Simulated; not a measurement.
# Ru2Si2Pr, PBE: a self-consistent calculation at fixed positions

Program: an electronic-structure code (development build), plane waves with its own PAW datasets. The cell is a known structure type with other elements put in, at an estimated volume. It was generated, and needn't be a real material.

## Input

Lengths are in Å, energies in eV and positions fractional. Keys for the starting density, mixing and convergence are left out.

```yaml
crystal:
  lattice:
    - [0.0, 4.120517, 0.0]
    - [4.120517, 0.0, 0.0]
    - [2.060259, 2.060259, -4.821547]
  atoms:
    - { symbol: Ru, position: [0.75, 0.25, 0.5] }
    - { symbol: Ru, position: [0.25, 0.75, 0.5] }
    - { symbol: Si, position: [0.3684, 0.3684, 0.2632] }
    - { symbol: Si, position: [0.6316, 0.6316, 0.7368] }
    - { symbol: Pr, position: [0.0, 0.0, 0.0] }
kpoints:
  mp_grid: { grid: [5, 5, 4], shift: [0.0, 0.0, 0.5] }
magnetization:
  spin_polarized: false
scf:
  occupations: { method: fermi_dirac }
  lower_state_search: "off"
hamiltonian:
  pseudopotentials: { kind: paw }
  xc: pbe
basis:
  ecutwfc: 420
```

## Result

- Free energy: -19967.4138 eV per cell, -3993.4828 eV per atom (its zero depends on the PAW datasets)
- Energy extrapolated to zero smearing: -19967.2244 eV per cell
- Valence electrons: 53
- k-points at the start of the run: 30
- Spin: not polarised

Electrons near each atom are the smooth valence density's integral over a sphere (radii in Å: Ru 1.40, Si 1.40, Pr 1.40). The spheres may overlap, only waves up to 11 Å⁻¹ are summed, and the values aren't ionic charges.

| Atom | Electrons |
|---|---|
| Ru 1 | 15.56 |
| Ru 2 | 15.56 |
| Si 3 | 4.07 |
| Si 4 | 4.07 |
| Pr 5 | 10.45 |

Long-wave Fourier components of the smooth valence density, as its integral over the cell times exp(-iG·r), in electrons:

| h k l | d, Å | Re | Im |
|---|---|---|---|
| 0 0 1 | 4.822 | -17.5 | 0.00 |
| 0 1 0 | 3.789 | 4.95 | 0.00 |
| 0 1 1 | 3.789 | 4.95 | 0.00 |
| 1 0 0 | 3.789 | 4.95 | 0.00 |
| 1 0 1 | 3.789 | 4.95 | 0.00 |
| 1 1 1 | 2.914 | -11.5 | 0.00 |
| 1 -1 0 | 2.914 | -11.5 | 0.00 |
| 0 1 -1 | 2.534 | 5.15 | 0.00 |
| 1 0 -1 | 2.534 | 5.15 | 0.00 |
| 0 1 2 | 2.534 | 5.15 | 0.00 |
| 1 0 2 | 2.534 | 5.15 | 0.00 |
| 1 1 0 | 2.494 | 19.8 | 0.00 |
| 1 -1 1 | 2.494 | 19.8 | 0.00 |
| 1 -1 -1 | 2.494 | 19.8 | 0.00 |

This state isn't known to be the ground state.
